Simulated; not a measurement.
# Cu4S8, r2SCAN +U: a self-consistent calculation at fixed positions

Program: an electronic-structure code (development build), plane waves with its own PAW datasets. The cell is a known structure type with other elements put in, at an estimated volume. It was generated, and needn't be a real material. It carries a charge of -2 e.

## Input

Lengths are in Å, energies in eV and positions fractional. Keys for the starting density, mixing and convergence are left out.

```yaml
crystal:
  lattice:
    - [3.12398969, 0.0, 0.0]
    - [-1.56199535, 2.70545869, 0.0]
    - [0.0, 0.0, 24.30209282]
  atoms:
    - { symbol: Cu, position: [0.33333, 0.66667, 0.125] }
    - { symbol: Cu, position: [0.33333, 0.66667, 0.625] }
    - { symbol: Cu, position: [0.66666, 0.33333, 0.375] }
    - { symbol: Cu, position: [0.66666, 0.33333, 0.875] }
    - { symbol: S, position: [0.33333, 0.66667, 0.31375] }
    - { symbol: S, position: [0.33333, 0.66667, 0.81375] }
    - { symbol: S, position: [0.66666, 0.33333, 0.06375] }
    - { symbol: S, position: [0.66666, 0.33333, 0.56375] }
    - { symbol: S, position: [0.33333, 0.66667, 0.43625] }
    - { symbol: S, position: [0.33333, 0.66667, 0.93625] }
    - { symbol: S, position: [0.66667, 0.33334, 0.18625] }
    - { symbol: S, position: [0.66667, 0.33334, 0.68625] }
kpoints:
  mp_grid: { grid: [7, 7, 1], shift: [0.0, 0.0, 0.5] }
magnetization:
  spin_polarized: true
scf:
  occupations: { method: fermi_dirac, width: 0.0956 }
hamiltonian:
  pseudopotentials: { kind: paw }
  xc: r2scan
  hubbard:
    projectors: all-electron-ortho-atomic
    sites: [{ species: Cu, l: d, u_eff: 6.35 }]
total_charge: -2
basis:
  ecutwfc: 500
```

## Result

- Free energy: -33746.0310 eV per cell, -2812.1692 eV per atom (its zero depends on the PAW datasets)
- Energy extrapolated to zero smearing: -33745.8901 eV per cell
- Valence electrons: 126
- k-points at the start of the run: 8
- Spin: collinear, with every site's spin moment under 0.01 μB

Electrons near each atom are the smooth valence density's integral over a sphere (radii in Å: Cu 1.40, S 1.32). The spheres may overlap, only waves up to 11 Å⁻¹ are summed, and the values aren't ionic charges.

| Atom | Electrons |
|---|---|
| Cu 1 | 19.18 |
| Cu 2 | 19.18 |
| Cu 3 | 19.18 |
| Cu 4 | 19.18 |
| S 5 | 5.29 |
| S 6 | 5.29 |
| S 7 | 5.29 |
| S 8 | 5.29 |
| S 9 | 5.29 |
| S 10 | 5.29 |
| S 11 | 5.29 |
| S 12 | 5.29 |

Long-wave Fourier components of the smooth valence density, as the integral over the cell of the density times exp(-iG·r), in electrons:

| h k l | d, Å | Re | Im |
|---|---|---|---|
| 0 0 4 | 6.075 | -71.6 | 0.00 |
| 0 0 8 | 3.038 | 37.6 | 0.00 |
| 1 0 0 | 2.705 | -36.3 | 0.00 |
| 1 -1 0 | 2.705 | -36.3 | 0.00 |
| 0 1 0 | 2.705 | -36.3 | 0.00 |
| 1 0 2 | 2.641 | -37.5 | 0.00 |
| 1 0 -2 | 2.641 | 37.5 | 0.00 |
| 0 1 2 | 2.641 | 37.5 | 0.00 |
| 0 1 -2 | 2.641 | -37.5 | 0.00 |
| 1 -1 2 | 2.641 | 37.5 | 0.00 |
| 1 -1 -2 | 2.641 | -37.5 | 0.00 |
| 0 1 4 | 2.471 | 26.7 | 0.00 |
| 0 1 -4 | 2.471 | 26.7 | 0.00 |
| 1 0 4 | 2.471 | 26.7 | 0.00 |

This state isn't known to be the ground state.
